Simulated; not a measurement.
# AgY, PBE: a self-consistent calculation at fixed positions

Program: an electronic-structure code (development build), plane waves with its own PAW datasets. The cell matches entry 1509565 of the Crystallography Open Database, at 1.016 times its volume per atom.

## Input

Lengths are in Å, energies in eV and positions fractional. Keys for the starting density, mixing and convergence are left out.

```yaml
crystal:
  lattice:
    - [3.637707, 0.0, 0.0]
    - [0.0, 3.637707, 0.0]
    - [0.0, 0.0, 3.637707]
  atoms:
    - { symbol: Ag, position: [0.0, 0.0, 0.0] }
    - { symbol: "Y", position: [0.5, 0.5, 0.5] }
kpoints:
  mp_grid: { grid: [5, 5, 5], shift: [0.0, 0.0, 0.0] }
magnetization:
  spin_polarized: false
scf:
  occupations: { method: gaussian, width: 0.1092 }
  lower_state_search: "off"
hamiltonian:
  pseudopotentials: { kind: paw }
  xc: pbe
basis:
  ecutwfc: 420
```

## Result

- Free energy: -11439.9669 eV per cell, -5719.9835 eV per atom (its zero depends on the PAW datasets)
- Energy extrapolated to zero smearing: -11439.9626 eV per cell
- Valence electrons: 30
- k-points at the start of the run: 10
- Spin: not polarised

Electrons near each atom are the smooth valence density's integral over a sphere (radii in Å: Ag 1.40, Y 1.40). The spheres may overlap, only waves up to 11 Å⁻¹ are summed, and the values aren't ionic charges.

| Atom | Electrons |
|---|---|
| Ag 1 | 18.11 |
| Y 2 | 8.79 |

Long-wave Fourier components of the smooth valence density, as its integral over the cell times exp(-iG·r), in electrons:

| h k l | d, Å | Re | Im |
|---|---|---|---|
| 0 0 1 | 3.638 | 7.97 | 0.00 |
| 0 1 0 | 3.638 | 7.97 | 0.00 |
| 1 0 0 | 3.638 | 7.97 | 0.00 |
| 0 1 1 | 2.572 | 15.4 | 0.00 |
| 0 1 -1 | 2.572 | 15.4 | 0.00 |
| 1 0 1 | 2.572 | 15.4 | 0.00 |
| 1 0 -1 | 2.572 | 15.4 | 0.00 |
| 1 1 0 | 2.572 | 15.4 | 0.00 |
| 1 -1 0 | 2.572 | 15.4 | 0.00 |
| 1 1 1 | 2.100 | 5.59 | 0.00 |
| 1 1 -1 | 2.100 | 5.59 | 0.00 |
| 1 -1 1 | 2.100 | 5.59 | 0.00 |
| 1 -1 -1 | 2.100 | 5.59 | 0.00 |
| 0 0 2 | 1.819 | 9.49 | 0.00 |

This state isn't known to be the ground state.
